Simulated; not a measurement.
# YbCu4Te8, r2SCAN: a self-consistent calculation at fixed positions

Program: an electronic-structure code (development build), plane waves with its own PAW datasets. The cell is a known structure type with other elements put in, then strained and with its atoms displaced. It was generated, and needn't be a real material.

## Input

Lengths are in Å, energies in eV and positions fractional. Keys for the starting density, mixing and convergence are left out.

```yaml
crystal:
  lattice:
    - [0.015048, -0.007981, 6.001775]
    - [5.081933, -5.056558, 3.020217]
    - [5.079852, 5.069526, -2.994956]
  atoms:
    - { symbol: Yb, position: [0.974848, 0.018782, 0.015734] }
    - { symbol: Cu, position: [0.497259, 0.004176, 0.480001] }
    - { symbol: Cu, position: [0.528541, 0.515651, 0.008534] }
    - { symbol: Cu, position: [0.000941, 0.010567, 0.513381] }
    - { symbol: Cu, position: [0.005498, 0.51796, 0.033753] }
    - { symbol: Te, position: [0.02074, 0.334552, 0.342791] }
    - { symbol: Te, position: [0.304253, 0.655517, 0.313158] }
    - { symbol: Te, position: [0.012752, 0.665955, 0.643457] }
    - { symbol: Te, position: [0.673358, 0.33036, 0.647237] }
    - { symbol: Te, position: [0.48116, 0.79715, 0.805216] }
    - { symbol: Te, position: [0.272863, 0.236614, 0.774292] }
    - { symbol: Te, position: [0.503702, 0.206703, 0.207223] }
    - { symbol: Te, position: [0.678047, 0.787678, 0.21337] }
kpoints:
  mp_grid: { grid: [4, 3, 3], shift: [0.5, 0.0, 0.5] }
magnetization:
  spin_polarized: false
scf:
  occupations: { method: fermi_dirac, width: 0.0228 }
  lower_state_search: standard
hamiltonian:
  pseudopotentials: { kind: paw }
  xc: r2scan
basis:
  ecutwfc: 500
```

## Result

- Free energy: -96285.6964 eV per cell, -7406.5920 eV per atom (its zero depends on the PAW datasets)
- Energy extrapolated to zero smearing: -96285.6881 eV per cell
- Valence electrons: 228
- k-points at the start of the run: 18
- Spin: not polarised

Electrons near each atom are the smooth valence density's integral over a sphere (radii in Å: Yb 1.40, Cu 1.40, Te 1.40). The spheres may overlap, only waves up to 11 Å⁻¹ are summed, and the values aren't ionic charges.

| Atom | Electrons |
|---|---|
| Yb 1 | 21.89 |
| Cu 2 | 18.23 |
| Cu 3 | 18.28 |
| Cu 4 | 18.23 |
| Cu 5 | 18.29 |
| Te 6 | 14.06 |
| Te 7 | 14.08 |
| Te 8 | 14.03 |
| Te 9 | 14.01 |
| Te 10 | 14.05 |
| Te 11 | 14.02 |
| Te 12 | 14.04 |
| Te 13 | 14.09 |

Long-wave Fourier components of the smooth valence density, as its integral over the cell times exp(-iG·r), in electrons:

| h k l | d, Å | Re | Im |
|---|---|---|---|
| 0 0 1 | 7.179 | 4.78 | -10.3 |
| 0 1 0 | 7.161 | 5.11 | -1.53 |
| 1 1 0 | 5.179 | 0.85 | -0.23 |
| 1 1 -1 | 5.168 | 2.28 | -10.3 |
| 1 0 -1 | 5.156 | -4.25 | 4.19 |
| 1 0 0 | 5.156 | 2.62 | -0.55 |
| 0 1 1 | 5.081 | -27.7 | 8.56 |
| 0 1 -1 | 5.059 | -32.6 | 4.27 |
| 1 1 1 | 3.629 | 13.9 | 1.29 |
| 1 2 0 | 3.628 | 13.2 | -1.93 |
| 1 2 -1 | 3.621 | 18.5 | 3.08 |
| 1 1 -2 | 3.618 | 8.97 | 5.71 |
| 1 0 -2 | 3.618 | 10.9 | 25.3 |
| 1 0 1 | 3.617 | 5.63 | 6.39 |

This state isn't known to be the ground state.
